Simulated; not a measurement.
# V2Ru2, a composed functional: a self-consistent calculation at fixed positions

Program: an electronic-structure code (development build), plane waves with its own PAW datasets. The cell is disordered. It was generated, and needn't be a real material.

## Input

Lengths are in Å, energies in eV and positions fractional. Keys for the starting density, mixing and convergence are left out.

```yaml
crystal:
  lattice:
    - [4.394263, -0.26712, -0.429247]
    - [0.087867, 3.509018, 0.411013]
    - [-0.078938, 0.867887, 3.876658]
  atoms:
    - { symbol: V, position: [0.110273, 0.706412, 0.849126] }
    - { symbol: V, position: [0.61198, 0.130579, 0.732579] }
    - { symbol: Ru, position: [0.471211, 0.775098, 0.324183] }
    - { symbol: Ru, position: [0.973786, 0.069634, 0.244214] }
kpoints:
  mp_grid: { grid: [4, 5, 5], shift: [0.5, 0.0, 0.5] }
magnetization:
  spin_polarized: false
scf:
  occupations: { method: fermi_dirac }
  lower_state_search: "off"
hamiltonian:
  pseudopotentials: { kind: paw }
  xc: { exchange: { pbe: 0.89, b88: 0.11 }, correlation: pbe }
basis:
  ecutwfc: 420
```

## Result

- Free energy: -17585.0771 eV per cell, -4396.2693 eV per atom (its zero depends on the PAW datasets)
- Energy extrapolated to zero smearing: -17585.0098 eV per cell
- Valence electrons: 58
- k-points at the start of the run: 50
- Spin: not polarised

Electrons near each atom are the smooth valence density's integral over a sphere (radii in Å: V 1.40, Ru 1.40). The spheres may overlap, only waves up to 11 Å⁻¹ are summed, and the values aren't ionic charges.

| Atom | Electrons |
|---|---|
| V 1 | 12.75 |
| V 2 | 12.78 |
| Ru 3 | 15.73 |
| Ru 4 | 15.72 |

Long-wave Fourier components of the smooth valence density, as its integral over the cell times exp(-iG·r), in electrons:

| h k l | d, Å | Re | Im |
|---|---|---|---|
| 1 0 0 | 4.387 | 0.10 | -0.10 |
| 0 0 1 | 3.724 | -0.15 | -4.30 |
| 0 1 0 | 3.336 | 15.0 | 8.08 |
| 0 1 1 | 3.025 | 1.71 | -5.35 |
| 1 0 -1 | 3.022 | 10.2 | -0.71 |
| 1 0 1 | 2.686 | 7.31 | -4.58 |
| 1 -1 0 | 2.662 | -9.58 | 7.74 |
| 1 1 0 | 2.650 | 11.1 | 3.63 |
| 1 -1 -1 | 2.617 | -17.4 | 11.0 |
| 1 1 1 | 2.380 | -18.6 | 0.80 |
| 2 0 0 | 2.193 | 14.8 | -7.89 |
| 0 1 -1 | 2.159 | -4.27 | 4.94 |
| 2 0 -1 | 1.997 | -15.5 | 4.99 |
| 1 1 -1 | 1.990 | 17.9 | 8.83 |

This state isn't known to be the ground state.
